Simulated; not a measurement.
# Sm3NIn, LDA: a self-consistent calculation at fixed positions

Program: an electronic-structure code (development build), plane waves with its own PAW datasets. The cell matches entry 1533892 of the Crystallography Open Database, at 1.039 times its volume per atom.

## Input

Lengths are in Å, energies in eV and positions fractional. Keys for the starting density, mixing and convergence are left out.

```yaml
crystal:
  lattice:
    - [4.97117, 0.0, 0.0]
    - [0.0, 4.97117, 0.0]
    - [0.0, 0.0, 4.97117]
  atoms:
    - { symbol: Sm, position: [0.5, 0.5, 0.0] }
    - { symbol: Sm, position: [0.0, 0.5, 0.5] }
    - { symbol: Sm, position: [0.5, 0.0, 0.5] }
    - { symbol: "N", position: [0.5, 0.5, 0.5] }
    - { symbol: In, position: [0.0, 0.0, 0.0] }
kpoints:
  mp_grid: { grid: [4, 4, 4], shift: [0.5, 0.5, 0.5] }
magnetization:
  spin_polarized: false
scf:
  occupations: { method: fermi_dirac }
  lower_state_search: "off"
hamiltonian:
  pseudopotentials: { kind: paw }
  xc: lda
basis:
  ecutwfc: 420
```

## Result

- Free energy: -29968.5152 eV per cell, -5993.7030 eV per atom (its zero depends on the PAW datasets)
- Energy extrapolated to zero smearing: -29967.3917 eV per cell
- Valence electrons: 66
- k-points at the start of the run: 4
- Spin: not polarised

Electrons near each atom are the smooth valence density's integral over a sphere (radii in Å: Sm 1.40, N 1.02, In 1.40). The spheres may overlap, only waves up to 11 Å⁻¹ are summed, and the values aren't ionic charges.

| Atom | Electrons |
|---|---|
| Sm 1 | 13.75 |
| Sm 2 | 13.75 |
| Sm 3 | 13.75 |
| N 4 | 4.75 |
| In 5 | 11.51 |

Long-wave Fourier components of the smooth valence density, as its integral over the cell times exp(-iG·r), in electrons:

| h k l | d, Å | Re | Im |
|---|---|---|---|
| 0 0 1 | 4.971 | -6.29 | 0.00 |
| 0 1 0 | 4.971 | -6.29 | 0.00 |
| 1 0 0 | 4.971 | -6.29 | 0.00 |
| 0 1 1 | 3.515 | 2.57 | 0.00 |
| 0 1 -1 | 3.515 | 2.57 | 0.00 |
| 1 0 1 | 3.515 | 2.57 | 0.00 |
| 1 0 -1 | 3.515 | 2.57 | 0.00 |
| 1 1 0 | 3.515 | 2.57 | 0.00 |
| 1 -1 0 | 3.515 | 2.57 | 0.00 |
| 1 1 1 | 2.870 | 28.7 | 0.00 |
| 1 1 -1 | 2.870 | 28.7 | 0.00 |
| 1 -1 1 | 2.870 | 28.7 | 0.00 |
| 1 -1 -1 | 2.870 | 28.7 | 0.00 |
| 0 0 2 | 2.486 | 30.2 | 0.00 |

This state isn't known to be the ground state.
